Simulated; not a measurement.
# LuSi2Pt2, a composed functional: a self-consistent calculation at fixed positions

Program: an electronic-structure code (development build), plane waves with its own PAW datasets. The cell is a known structure type with other elements put in, at an estimated volume. It was generated, and needn't be a real material.

## Input

Lengths are in Å, energies in eV and positions fractional. Keys for the starting density, mixing and convergence are left out.

```yaml
crystal:
  lattice:
    - [0.0, 4.226384, 0.0]
    - [4.226384, 0.0, 0.0]
    - [2.113192, 2.113192, -4.811693]
  atoms:
    - { symbol: Lu, position: [0.0, 0.0, 0.0] }
    - { symbol: Si, position: [0.378, 0.378, 0.244] }
    - { symbol: Si, position: [0.622, 0.622, 0.756] }
    - { symbol: Pt, position: [0.75, 0.25, 0.5] }
    - { symbol: Pt, position: [0.25, 0.75, 0.5] }
kpoints:
  mp_grid: { grid: [5, 5, 4], shift: [0.0, 0.0, 0.0] }
magnetization:
  spin_polarized: false
scf:
  occupations: { method: fermi_dirac, width: 0.0778 }
  lower_state_search: "off"
hamiltonian:
  pseudopotentials: { kind: paw }
  xc:
    exchange: { pbe: { weight: 1.0, kappa: 0.485, mu: 0.2353 } }
    correlation: lyp
basis:
  ecutwfc: 420
```

## Result

- Free energy: -41029.5014 eV per cell, -8205.9003 eV per atom (its zero depends on the PAW datasets)
- Energy extrapolated to zero smearing: -41029.4810 eV per cell
- Valence electrons: 69
- k-points at the start of the run: 33
- Spin: not polarised

Electrons near each atom are the smooth valence density's integral over a sphere (radii in Å: Lu 1.40, Si 1.40, Pt 1.40). The spheres may overlap, only waves up to 11 Å⁻¹ are summed, and the values aren't ionic charges.

| Atom | Electrons |
|---|---|
| Lu 1 | 22.80 |
| Si 2 | 3.88 |
| Si 3 | 3.88 |
| Pt 4 | 17.26 |
| Pt 5 | 17.26 |

Long-wave Fourier components of the smooth valence density, as its integral over the cell times exp(-iG·r), in electrons:

| h k l | d, Å | Re | Im |
|---|---|---|---|
| 0 0 1 | 4.812 | -7.99 | 0.00 |
| 0 1 0 | 3.870 | 16.7 | 0.00 |
| 0 1 1 | 3.870 | 16.7 | 0.00 |
| 1 0 0 | 3.870 | 16.7 | 0.00 |
| 1 0 1 | 3.870 | 16.7 | 0.00 |
| 1 1 1 | 2.989 | -2.46 | 0.00 |
| 1 -1 0 | 2.989 | -2.46 | 0.00 |
| 0 1 2 | 2.555 | 16.2 | 0.00 |
| 0 1 -1 | 2.555 | 16.2 | 0.00 |
| 1 0 2 | 2.555 | 16.2 | 0.00 |
| 1 0 -1 | 2.555 | 16.2 | 0.00 |
| 1 1 0 | 2.539 | 33.6 | 0.00 |
| 1 1 2 | 2.539 | 33.6 | 0.00 |
| 1 -1 1 | 2.539 | 33.6 | 0.00 |

This state isn't known to be the ground state.
